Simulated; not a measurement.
# Lu2Sb2F2, r2SCAN: a self-consistent calculation at fixed positions

Program: an electronic-structure code (development build), plane waves with its own PAW datasets. The cell is a known structure type with other elements put in, then strained and with its atoms displaced. It was generated, and needn't be a real material.

## Input

Lengths are in Å, energies in eV and positions fractional. Keys for the starting density, mixing and convergence are left out.

```yaml
crystal:
  lattice:
    - [3.734034, -0.000161, 0.000653]
    - [-0.000161, 3.779695, 0.012113]
    - [0.001556, 0.028847, 8.702691]
  atoms:
    - { symbol: Lu, position: [0.733896, 0.741289, 0.381466] }
    - { symbol: Lu, position: [0.243489, 0.269646, 0.606963] }
    - { symbol: Sb, position: [0.241518, 0.201779, 0.202444] }
    - { symbol: Sb, position: [0.746739, 0.820165, 0.815397] }
    - { symbol: F, position: [0.795942, 0.182366, 0.506494] }
    - { symbol: F, position: [0.27378, 0.779454, 0.492793] }
kpoints:
  mp_grid: { grid: [5, 5, 2], shift: [0.5, 0.0, 0.0] }
magnetization:
  spin_polarized: false
scf:
  occupations: { method: fermi_dirac }
  lower_state_search: "off"
hamiltonian:
  pseudopotentials: { kind: paw }
  xc: r2scan
basis:
  ecutwfc: 500
```

## Result

- Free energy: -44108.5278 eV per cell, -7351.4213 eV per atom (its zero depends on the PAW datasets)
- Energy extrapolated to zero smearing: -44108.4858 eV per cell
- Valence electrons: 94
- k-points at the start of the run: 26
- Spin: not polarised

Electrons near each atom are the smooth valence density's integral over a sphere (radii in Å: Lu 1.40, Sb 1.40, F 0.96). The spheres may overlap, only waves up to 11 Å⁻¹ are summed, and the values aren't ionic charges.

| Atom | Electrons |
|---|---|
| Lu 1 | 23.35 |
| Lu 2 | 23.35 |
| Sb 3 | 13.20 |
| Sb 4 | 13.08 |
| F 5 | 6.97 |
| F 6 | 6.95 |

Long-wave Fourier components of the smooth valence density, as its integral over the cell times exp(-iG·r), in electrons:

| h k l | d, Å | Re | Im |
|---|---|---|---|
| 0 0 1 | 8.703 | -39.5 | -1.90 |
| 0 0 2 | 4.351 | 1.27 | 2.44 |
| 0 1 0 | 3.780 | 7.76 | -0.03 |
| 1 0 0 | 3.734 | -0.02 | -0.26 |
| 0 1 1 | 3.475 | 8.72 | 1.52 |
| 0 1 -1 | 3.459 | -5.47 | 0.83 |
| 1 0 1 | 3.432 | 4.89 | 3.33 |
| 1 0 -1 | 3.431 | -4.71 | 0.98 |
| 0 0 3 | 2.901 | -7.37 | 4.34 |
| 0 1 2 | 2.863 | -45.8 | 1.73 |
| 0 1 -2 | 2.844 | 41.6 | -2.71 |
| 1 0 2 | 2.834 | -42.1 | -4.27 |
| 1 0 -2 | 2.833 | 43.1 | 1.60 |
| 1 -1 0 | 2.656 | 37.6 | 8.07 |

This state isn't known to be the ground state.
